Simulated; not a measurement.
# Mo4Li4S8, PBE: a self-consistent calculation at fixed positions

Program: an electronic-structure code (development build), plane waves with its own PAW datasets. The cell is disordered. It was generated, and needn't be a real material.

## Input

Lengths are in Å, energies in eV and positions fractional. Keys for the starting density, mixing and convergence are left out.

```yaml
crystal:
  lattice:
    - [5.774567, 0.07137, -1.789441]
    - [-0.806392, 6.412557, -0.612531]
    - [0.875182, 0.854592, 6.186347]
  atoms:
    - { symbol: Mo, position: [0.626604, 0.041081, 0.661594] }
    - { symbol: Mo, position: [0.80663, 0.875606, 0.328166] }
    - { symbol: Li, position: [0.245553, 0.858448, 0.459914] }
    - { symbol: Li, position: [0.523298, 0.52908, 0.060319] }
    - { symbol: Mo, position: [0.826241, 0.312387, 0.315258] }
    - { symbol: Mo, position: [0.154456, 0.680595, 0.828992] }
    - { symbol: S, position: [0.119803, 0.046816, 0.026291] }
    - { symbol: S, position: [0.046662, 0.630185, 0.191531] }
    - { symbol: S, position: [0.225631, 0.338744, 0.206511] }
    - { symbol: S, position: [0.176842, 0.490997, 0.506534] }
    - { symbol: S, position: [0.79443, 0.78542, 0.937578] }
    - { symbol: S, position: [0.415125, 0.862145, 0.126115] }
    - { symbol: S, position: [0.539862, 0.169255, 0.009364] }
    - { symbol: S, position: [0.509522, 0.38809, 0.508929] }
    - { symbol: Li, position: [0.789699, 0.41057, 0.823728] }
    - { symbol: Li, position: [0.104095, 0.153455, 0.6579] }
kpoints:
  mp_grid: { grid: [3, 3, 3], shift: [0.0, 0.0, 0.5] }
magnetization:
  spin_polarized: false
scf:
  occupations: { method: fermi_dirac }
  lower_state_search: "off"
hamiltonian:
  pseudopotentials: { kind: paw }
  xc: pbe
basis:
  ecutwfc: 420
```

## Result

- Free energy: -27851.5005 eV per cell, -1740.7188 eV per atom (its zero depends on the PAW datasets)
- Energy extrapolated to zero smearing: -27851.2991 eV per cell
- Valence electrons: 116
- k-points at the start of the run: 14
- Spin: not polarised

Electrons near each atom are the smooth valence density's integral over a sphere (radii in Å: Mo 1.40, Li 1.40, S 1.32). The spheres may overlap, only waves up to 11 Å⁻¹ are summed, and the values aren't ionic charges.

| Atom | Electrons |
|---|---|
| Mo 1 | 12.50 |
| Mo 2 | 12.54 |
| Li 3 | 3.19 |
| Li 4 | 3.26 |
| Mo 5 | 12.66 |
| Mo 6 | 12.64 |
| S 7 | 5.49 |
| S 8 | 5.87 |
| S 9 | 5.71 |
| S 10 | 5.89 |
| S 11 | 5.57 |
| S 12 | 5.65 |
| S 13 | 5.53 |
| S 14 | 5.55 |
| Li 15 | 3.01 |
| Li 16 | 2.93 |

Long-wave Fourier components of the smooth valence density, as the integral over the cell of the density times exp(-iG·r), in electrons:

| h k l | d, Å | Re | Im |
|---|---|---|---|
| 0 1 0 | 6.471 | 5.71 | 2.93 |
| 0 0 1 | 6.228 | -0.47 | -9.42 |
| 1 0 0 | 5.954 | 6.86 | 9.01 |
| 1 0 -1 | 4.681 | -7.53 | -2.31 |
| 1 -1 0 | 4.558 | -17.4 | 4.60 |
| 0 1 1 | 4.514 | -5.73 | 13.3 |
| 0 1 -1 | 4.461 | 4.92 | 5.86 |
| 1 1 0 | 4.224 | -0.06 | 21.8 |
| 1 0 1 | 4.005 | 9.86 | -16.1 |
| 1 -1 -1 | 3.923 | -1.68 | 0.90 |
| 1 1 -1 | 3.675 | 9.09 | -5.74 |
| 1 -1 1 | 3.474 | 4.24 | -18.4 |
| 1 1 1 | 3.341 | -8.62 | -3.37 |
| 0 2 0 | 3.236 | -2.79 | 7.72 |

This state isn't known to be the ground state.
